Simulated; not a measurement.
# Pd6Yb2B2, PBE: a self-consistent calculation at fixed positions

Program: an electronic-structure code (development build), plane waves with its own PAW datasets. The cell is disordered. It was generated, and needn't be a real material.

## Input

Lengths are in Å, energies in eV and positions fractional. Keys for the starting density, mixing and convergence are left out.

```yaml
crystal:
  lattice:
    - [5.946997, -0.093769, -0.432139]
    - [0.044181, 4.644239, 0.354408]
    - [0.021214, 0.38045, 5.39259]
  atoms:
    - { symbol: Pd, position: [0.561392, 0.299796, 0.359184] }
    - { symbol: Pd, position: [0.815434, 0.649644, 0.517222] }
    - { symbol: Pd, position: [0.482454, 0.889076, 0.643583] }
    - { symbol: Pd, position: [0.09933, 0.137416, 0.879559] }
    - { symbol: Pd, position: [0.912414, 0.410759, 0.158775] }
    - { symbol: Pd, position: [0.197453, 0.475538, 0.490926] }
    - { symbol: Yb, position: [0.541254, 0.36374, 0.851925] }
    - { symbol: Yb, position: [0.431533, 0.822973, 0.154873] }
    - { symbol: B, position: [0.935548, 0.925629, 0.206921] }
    - { symbol: B, position: [0.092933, 0.7166, 0.768722] }
kpoints:
  mp_grid: { grid: [3, 4, 4], shift: [0.0, 0.5, 0.5] }
magnetization:
  spin_polarized: false
scf:
  occupations: { method: fermi_dirac }
  lower_state_search: "off"
hamiltonian:
  pseudopotentials: { kind: paw }
  xc: pbe
basis:
  ecutwfc: 420
```

## Result

- Free energy: -69735.2831 eV per cell, -6973.5283 eV per atom (its zero depends on the PAW datasets)
- Energy extrapolated to zero smearing: -69735.1242 eV per cell
- Valence electrons: 162
- k-points at the start of the run: 24
- Spin: not polarised

Electrons near each atom are the smooth valence density's integral over a sphere (radii in Å: Pd 1.40, Yb 1.40, B 1.15). The spheres may overlap, only waves up to 11 Å⁻¹ are summed, and the values aren't ionic charges.

| Atom | Electrons |
|---|---|
| Pd 1 | 17.97 |
| Pd 2 | 17.93 |
| Pd 3 | 17.80 |
| Pd 4 | 17.64 |
| Pd 5 | 17.76 |
| Pd 6 | 17.81 |
| Yb 7 | 22.57 |
| Yb 8 | 22.44 |
| B 9 | 2.57 |
| B 10 | 2.71 |

Long-wave Fourier components of the smooth valence density, as its integral over the cell times exp(-iG·r), in electrons:

| h k l | d, Å | Re | Im |
|---|---|---|---|
| 1 0 0 | 5.949 | -28.4 | -1.04 |
| 0 0 1 | 5.335 | -5.68 | -1.85 |
| 0 1 0 | 4.608 | -22.2 | -8.20 |
| 1 0 -1 | 4.115 | -4.81 | -2.07 |
| 1 0 1 | 3.843 | 7.27 | -8.48 |
| 0 1 1 | 3.769 | 22.2 | -7.39 |
| 1 -1 0 | 3.646 | -13.6 | -7.19 |
| 1 1 0 | 3.640 | -8.20 | -20.7 |
| 0 1 -1 | 3.260 | 7.37 | -22.4 |
| 1 -1 -1 | 3.258 | -5.11 | -25.9 |
| 1 1 1 | 3.115 | 15.8 | -23.5 |
| 2 0 0 | 2.974 | 37.7 | -0.69 |
| 1 1 -1 | 2.909 | 30.1 | -28.0 |
| 1 -1 1 | 2.811 | 8.85 | 25.1 |

This state isn't known to be the ground state.
